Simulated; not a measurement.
# Bi7O16, r2SCAN: a self-consistent calculation at fixed positions

Program: an electronic-structure code (development build), plane waves with its own PAW datasets. The cell is a crystal's, with a point defect. It was generated, and needn't be a real material.

## Input

Lengths are in Å, energies in eV and positions fractional. Keys for the starting density, mixing and convergence are left out.

```yaml
crystal:
  lattice:
    - [-2.758547, 5.606734, 2.805858]
    - [5.604565, 0.051672, 5.595844]
    - [2.820505, 5.61702, -2.764472]
  atoms:
    - { symbol: Bi, position: [0.014465, 0.00202, 0.993321] }
    - { symbol: Bi, position: [0.987029, 0.509224, 0.988467] }
    - { symbol: Bi, position: [0.472319, 0.487686, 0.513478] }
    - { symbol: Bi, position: [0.495898, 0.746696, 0.00311] }
    - { symbol: Bi, position: [0.515906, 0.995637, 0.500221] }
    - { symbol: Bi, position: [0.974655, 0.231856, 0.51296] }
    - { symbol: Bi, position: [0.987048, 0.762344, 0.513998] }
    - { symbol: O, position: [0.126358, 0.261484, 0.120959] }
    - { symbol: O, position: [0.12662, 0.743845, 0.133353] }
    - { symbol: O, position: [0.613901, 0.76115, 0.613428] }
    - { symbol: O, position: [0.611821, 0.003727, 0.115692] }
    - { symbol: O, position: [0.628723, 0.250367, 0.619627] }
    - { symbol: O, position: [0.603616, 0.508025, 0.133711] }
    - { symbol: O, position: [0.128821, 0.514452, 0.617185] }
    - { symbol: O, position: [0.12813, 0.980911, 0.607992] }
    - { symbol: O, position: [0.37297, 0.745855, 0.381226] }
    - { symbol: O, position: [0.370721, 0.246173, 0.379944] }
    - { symbol: O, position: [0.870076, 0.9878, 0.381639] }
    - { symbol: O, position: [0.885942, 0.255142, 0.873717] }
    - { symbol: O, position: [0.873519, 0.486437, 0.380811] }
    - { symbol: O, position: [0.886088, 0.737528, 0.860328] }
    - { symbol: O, position: [0.355769, 0.485652, 0.867676] }
    - { symbol: O, position: [0.386008, 0.994374, 0.861524] }
kpoints:
  mp_grid: { grid: [3, 3, 3], shift: [0.5, 0.5, 0.0] }
magnetization:
  spin_polarized: false
scf:
  occupations: { method: fermi_dirac, width: 0.0256 }
  lower_state_search: "off"
hamiltonian:
  pseudopotentials: { kind: paw }
  xc: r2scan
total_charge: -1
basis:
  ecutwfc: 500
```

## Result

- Free energy: -95937.0108 eV per cell, -4171.1744 eV per atom (its zero depends on the PAW datasets)
- Energy extrapolated to zero smearing: -95936.9999 eV per cell
- Valence electrons: 202
- k-points at the start of the run: 14
- Spin: not polarised

Electrons near each atom are the smooth valence density's integral over a sphere (radii in Å: Bi 1.40, O 0.95). The spheres may overlap, only waves up to 11 Å⁻¹ are summed, and the values aren't ionic charges.

| Atom | Electrons |
|---|---|
| Bi 1 | 12.49 |
| Bi 2 | 12.52 |
| Bi 3 | 12.54 |
| Bi 4 | 12.50 |
| Bi 5 | 12.56 |
| Bi 6 | 12.52 |
| Bi 7 | 12.61 |
| O 8 | 5.42 |
| O 9 | 5.58 |
| O 10 | 5.62 |
| O 11 | 5.43 |
| O 12 | 5.55 |
| O 13 | 5.49 |
| O 14 | 5.63 |
| O 15 | 5.63 |
| O 16 | 5.57 |
| O 17 | 5.45 |
| O 18 | 5.67 |
| O 19 | 5.51 |
| O 20 | 5.51 |
| O 21 | 5.66 |
| O 22 | 5.48 |
| O 23 | 5.52 |

Long-wave Fourier components of the smooth valence density, as its integral over the cell times exp(-iG·r), in electrons:

| h k l | d, Å | Re | Im |
|---|---|---|---|
| 0 1 0 | 7.919 | 1.40 | 14.0 |
| 0 0 1 | 6.459 | -14.9 | 4.66 |
| 1 0 0 | 6.443 | 11.8 | -0.53 |
| 1 0 1 | 5.612 | 11.4 | 0.24 |
| 0 1 1 | 5.027 | -3.45 | 9.88 |
| 1 1 0 | 5.013 | 2.20 | -6.82 |
| 0 1 -1 | 4.984 | -3.25 | 10.8 |
| 1 -1 0 | 4.983 | -1.42 | 12.2 |
| 1 1 1 | 4.607 | -5.44 | -15.8 |
| 1 -1 1 | 4.551 | -0.42 | 6.04 |
| 0 2 0 | 3.960 | 9.51 | 2.12 |
| 1 0 -1 | 3.942 | 9.69 | -5.25 |
| 1 -1 -1 | 3.531 | -1.69 | 7.27 |
| 1 1 -1 | 3.527 | -2.35 | -12.6 |

This state isn't known to be the ground state.
